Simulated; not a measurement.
# PdHgCl6Cs2, r2SCAN: a self-consistent calculation at fixed positions

Program: an electronic-structure code (development build), plane waves with its own PAW datasets. The cell is strained, with displaced atoms. It was generated, and needn't be a real material.

## Input

Lengths are in Å, energies in eV and positions fractional. Keys for the starting density, mixing and convergence are left out.

```yaml
crystal:
  lattice:
    - [0.001721, 7.466946, 0.004572]
    - [7.469157, 0.001721, -0.000152]
    - [3.73555, 3.730989, -5.463443]
  atoms:
    - { symbol: Pd, position: [0.982893, 0.993654, 0.003899] }
    - { symbol: Hg, position: [0.500513, 0.501028, 0.999622] }
    - { symbol: Cl, position: [0.278924, 0.277549, 0.440475] }
    - { symbol: Cl, position: [0.711305, 0.714933, 0.57174] }
    - { symbol: Cs, position: [0.737764, 0.229333, 0.516078] }
    - { symbol: Cs, position: [0.25239, 0.762126, 0.504665] }
    - { symbol: Cl, position: [0.23067, 0.230396, 0.98218] }
    - { symbol: Cl, position: [0.213818, 0.784921, 0.994199] }
    - { symbol: Cl, position: [0.788855, 0.772149, 0.998975] }
    - { symbol: Cl, position: [0.790511, 0.221355, 0.987767] }
kpoints:
  mp_grid: { grid: [3, 3, 4], shift: [0.0, 0.0, 0.5] }
magnetization:
  spin_polarized: false
scf:
  occupations: { method: fermi_dirac }
  lower_state_search: "off"
hamiltonian:
  pseudopotentials: { kind: paw }
  xc: r2scan
basis:
  ecutwfc: 500
```

## Result

- Free energy: -38700.5234 eV per cell, -3870.0523 eV per atom (its zero depends on the PAW datasets)
- Energy extrapolated to zero smearing: -38700.5231 eV per cell
- Valence electrons: 98
- k-points at the start of the run: 18
- Spin: not polarised

Electrons near each atom are the smooth valence density's integral over a sphere (radii in Å: Pd 1.40, Hg 1.40, Cl 1.28, Cs 1.40). The spheres may overlap, only waves up to 11 Å⁻¹ are summed, and the values aren't ionic charges.

| Atom | Electrons |
|---|---|
| Pd 1 | 17.44 |
| Hg 2 | 18.52 |
| Cl 3 | 6.20 |
| Cl 4 | 6.23 |
| Cs 5 | 6.67 |
| Cs 6 | 6.67 |
| Cl 7 | 6.21 |
| Cl 8 | 6.25 |
| Cl 9 | 6.30 |
| Cl 10 | 6.30 |

Long-wave Fourier components of the smooth valence density, as its integral over the cell times exp(-iG·r), in electrons:

| h k l | d, Å | Re | Im |
|---|---|---|---|
| 1 0 0 | 6.169 | 0.29 | 1.44 |
| 0 1 1 | 6.167 | -0.16 | 0.59 |
| 0 1 0 | 6.167 | 1.43 | 0.64 |
| 1 0 1 | 6.162 | 1.61 | 1.43 |
| 0 0 1 | 5.466 | 32.6 | 2.20 |
| 1 1 1 | 5.282 | 32.0 | 2.40 |
| 1 -1 0 | 5.279 | 32.4 | 0.46 |
| 1 1 0 | 3.800 | 28.5 | 2.20 |
| 1 -1 -1 | 3.799 | 29.2 | 0.88 |
| 1 1 2 | 3.797 | 29.0 | 1.13 |
| 1 -1 1 | 3.796 | 28.9 | -0.07 |
| 0 2 1 | 3.735 | 28.2 | 0.05 |
| 2 0 1 | 3.733 | 28.6 | 2.93 |
| 1 0 -1 | 3.276 | 7.12 | 1.80 |

This state isn't known to be the ground state.
